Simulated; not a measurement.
# Mn2O4, PBE: a self-consistent calculation at fixed positions

Program: an electronic-structure code (development build), plane waves with its own PAW datasets. The cell is a known structure type with other elements put in, at an estimated volume. It was generated, and needn't be a real material.

## Input

Lengths are in Å, energies in eV and positions fractional. Keys for the starting density, mixing and convergence are left out.

```yaml
crystal:
  lattice:
    - [4.38514032, 0.0, 0.0]
    - [0.0, 4.38514032, 0.0]
    - [0.0, 0.0, 2.88257934]
  atoms:
    - { symbol: Mn, position: [0.0, 0.0, 0.0], spin: 4.5 }
    - { symbol: Mn, position: [0.5, 0.5, 0.5], spin: -4.5 }
    - { symbol: O, position: [0.304, 0.304, 0.0] }
    - { symbol: O, position: [0.696, 0.696, 0.0] }
    - { symbol: O, position: [0.804, 0.196, 0.5] }
    - { symbol: O, position: [0.196, 0.804, 0.5] }
kpoints:
  mp_grid: { grid: [4, 4, 6], shift: [0.0, 0.0, 0.0] }
magnetization:
  spin_polarized: true
scf:
  occupations: { method: fermi_dirac }
hamiltonian:
  pseudopotentials: { kind: paw }
  xc: pbe
basis:
  ecutwfc: 420
```

## Result

- Free energy: -10067.6442 eV per cell, -1677.9407 eV per atom (its zero depends on the PAW datasets)
- Energy extrapolated to zero smearing: -10067.6250 eV per cell
- Valence electrons: 54
- k-points at the start of the run: 28
- Spin: collinear
- Total spin moment of the cell: about 0.0 μB

Electrons near each atom are the smooth valence density's integral over a sphere (radii in Å: Mn 1.40, O 0.95). The spheres may overlap, only waves up to 11 Å⁻¹ are summed, and the values aren't ionic charges. The spin moments are the program's own, from other spheres that don't overlap.

| Atom | Electrons | Spin moment, μB |
|---|---|---|
| Mn 1 | 15.95 | 2.21 |
| Mn 2 | 15.95 | -2.21 |
| O 3 | 5.74 | -0.04 |
| O 4 | 5.74 | -0.04 |
| O 5 | 5.74 | 0.04 |
| O 6 | 5.74 | 0.04 |

Long-wave Fourier components of the smooth valence density, as its integral over the cell times exp(-iG·r), in electrons:

| h k l | d, Å | Re | Im |
|---|---|---|---|
| 1 1 0 | 3.101 | 22.7 | 0.00 |
| 1 -1 0 | 3.101 | 22.7 | 0.00 |
| 0 1 1 | 2.409 | 12.6 | 0.00 |
| 0 1 -1 | 2.409 | 12.6 | 0.00 |
| 1 0 1 | 2.409 | 12.6 | 0.00 |
| 1 0 -1 | 2.409 | 12.6 | 0.00 |
| 0 2 0 | 2.193 | 5.79 | 0.00 |
| 2 0 0 | 2.193 | 5.79 | 0.00 |
| 1 1 1 | 2.111 | -11.5 | 0.00 |
| 1 1 -1 | 2.111 | -11.5 | 0.00 |
| 1 -1 1 | 2.111 | 11.5 | 0.00 |
| 1 -1 -1 | 2.111 | 11.5 | 0.00 |
| 1 2 0 | 1.961 | 6.97 | 0.00 |
| 1 -2 0 | 1.961 | -6.97 | 0.00 |

This state isn't known to be the ground state.
